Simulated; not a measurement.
# ReO6In2Zn, PBE: a self-consistent calculation at fixed positions

Program: an electronic-structure code (development build), plane waves with its own PAW datasets. The cell is a known structure type with other elements put in, then strained and with its atoms displaced. It was generated, and needn't be a real material.

## Input

Lengths are in Å, energies in eV and positions fractional. Keys for the starting density, mixing and convergence are left out.

```yaml
crystal:
  lattice:
    - [-0.019719, 5.220735, 0.087535]
    - [5.298472, -0.019719, 0.023918]
    - [2.622215, 2.5377, -3.805074]
  atoms:
    - { symbol: Re, position: [0.501584, 0.510749, 0.984298] }
    - { symbol: O, position: [0.241498, 0.258905, 0.503063] }
    - { symbol: O, position: [0.76629, 0.742711, 0.49563] }
    - { symbol: O, position: [0.233087, 0.280402, 0.015368] }
    - { symbol: O, position: [0.292945, 0.759613, 0.969626] }
    - { symbol: O, position: [0.78135, 0.712384, 0.985788] }
    - { symbol: O, position: [0.67952, 0.225295, 0.018129] }
    - { symbol: In, position: [0.741008, 0.227265, 0.529942] }
    - { symbol: In, position: [0.263984, 0.762636, 0.497698] }
    - { symbol: Zn, position: [0.033169, 0.998185, 0.968169] }
kpoints:
  mp_grid: { grid: [4, 4, 5], shift: [0.5, 0.0, 0.5] }
magnetization:
  spin_polarized: false
scf:
  occupations: { method: fermi_dirac }
  lower_state_search: "off"
hamiltonian:
  pseudopotentials: { kind: paw }
  xc: pbe
basis:
  ecutwfc: 420
```

## Result

- Free energy: -28781.2255 eV per cell, -2878.1225 eV per atom (its zero depends on the PAW datasets)
- Energy extrapolated to zero smearing: -28781.1926 eV per cell
- Valence electrons: 89
- k-points at the start of the run: 40
- Spin: not polarised

Electrons near each atom are the smooth valence density's integral over a sphere (radii in Å: Re 1.40, O 0.95, In 1.40, Zn 1.40). The spheres may overlap, only waves up to 11 Å⁻¹ are summed, and the values aren't ionic charges.

| Atom | Electrons |
|---|---|
| Re 1 | 16.22 |
| O 2 | 5.76 |
| O 3 | 5.74 |
| O 4 | 5.89 |
| O 5 | 5.97 |
| O 6 | 5.84 |
| O 7 | 5.86 |
| In 8 | 11.32 |
| In 9 | 11.33 |
| Zn 10 | 12.62 |

Long-wave Fourier components of the smooth valence density, as its integral over the cell times exp(-iG·r), in electrons:

| h k l | d, Å | Re | Im |
|---|---|---|---|
| 1 0 0 | 4.391 | -3.75 | -2.30 |
| 0 1 0 | 4.387 | -0.39 | 0.86 |
| 0 1 1 | 4.349 | -4.14 | 1.63 |
| 1 0 1 | 4.258 | -3.38 | -1.19 |
| 0 0 1 | 3.859 | 11.1 | 4.70 |
| 1 -1 0 | 3.732 | 10.7 | -1.84 |
| 1 1 1 | 3.704 | 10.9 | 3.09 |
| 1 1 0 | 2.713 | 19.2 | -0.47 |
| 1 -1 -1 | 2.706 | 19.6 | -3.31 |
| 1 -1 1 | 2.660 | 19.6 | -1.90 |
| 0 2 1 | 2.649 | 20.9 | -0.26 |
| 1 1 2 | 2.633 | 19.6 | 2.46 |
| 2 0 1 | 2.609 | 21.0 | -3.72 |
| 1 0 -1 | 2.338 | 0.23 | -2.31 |

This state isn't known to be the ground state.
